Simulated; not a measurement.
# P2Zn2K2, r2SCAN: a self-consistent calculation at fixed positions

Program: an electronic-structure code (development build), plane waves with its own PAW datasets. The cell is a slab in vacuum. It was generated, and needn't be a real material.

## Input

Lengths are in Å, energies in eV and positions fractional. Keys for the starting density, mixing and convergence are left out.

```yaml
crystal:
  lattice:
    - [10.148553, 0.0, 0.0]
    - [-0.065405, 4.095443, 0.0]
    - [0.0, 0.0, 19.54181153]
  atoms:
    - { symbol: P, position: [0.259882, 0.061791, 0.50190083] }
    - { symbol: P, position: [0.744476, 0.548328, 0.43496479] }
    - { symbol: Zn, position: [0.746792, 0.120513, 0.5048507] }
    - { symbol: Zn, position: [0.244443, 0.582359, 0.4446918] }
    - { symbol: K, position: [0.984755, 0.611599, 0.5573386] }
    - { symbol: K, position: [0.497477, 0.601878, 0.56503521] }
kpoints:
  mp_grid: { grid: [2, 5, 1], shift: [0.5, 0.5, 0.0] }
magnetization:
  spin_polarized: false
scf:
  occupations: { method: fermi_dirac, width: 0.0211 }
  lower_state_search: "off"
hamiltonian:
  pseudopotentials: { kind: paw }
  xc: r2scan
efield:
  axis: 3
  dipole_correction: true
basis:
  ecutwfc: 500
```

## Result

- Free energy: -11252.9863 eV per cell, -1875.4977 eV per atom (its zero depends on the PAW datasets)
- Energy extrapolated to zero smearing: -11252.9826 eV per cell
- Valence electrons: 52
- k-points at the start of the run: 5
- Spin: not polarised

Electrons near each atom are the smooth valence density's integral over a sphere (radii in Å: P 1.39, Zn 1.40, K 1.40). The spheres may overlap, only waves up to 11 Å⁻¹ are summed, and the values aren't ionic charges.

| Atom | Electrons |
|---|---|
| P 1 | 4.39 |
| P 2 | 4.18 |
| Zn 3 | 11.20 |
| Zn 4 | 11.14 |
| K 5 | 7.82 |
| K 6 | 7.81 |

Long-wave Fourier components of the smooth valence density, as its integral over the cell times exp(-iG·r), in electrons:

| h k l | d, Å | Re | Im |
|---|---|---|---|
| 0 0 1 | 19.542 | -48.9 | 0.84 |
| 1 0 0 | 10.147 | -0.33 | 0.67 |
| 0 0 2 | 9.771 | 40.4 | -1.49 |
| 1 0 1 | 9.005 | -2.29 | -1.34 |
| 1 0 -1 | 9.005 | 2.66 | -0.46 |
| 1 0 2 | 7.038 | 4.99 | 2.34 |
| 1 0 -2 | 7.038 | -4.62 | 0.94 |
| 0 0 3 | 6.514 | -28.6 | 1.82 |
| 1 0 3 | 5.482 | -7.39 | -3.61 |
| 1 0 -3 | 5.482 | 6.16 | -2.28 |
| 2 0 0 | 5.074 | -14.1 | 0.61 |
| 2 0 1 | 4.911 | 13.2 | 8.76 |
| 2 0 -1 | 4.911 | 14.9 | -9.88 |
| 0 0 4 | 4.886 | 16.1 | -1.74 |

This state isn't known to be the ground state.
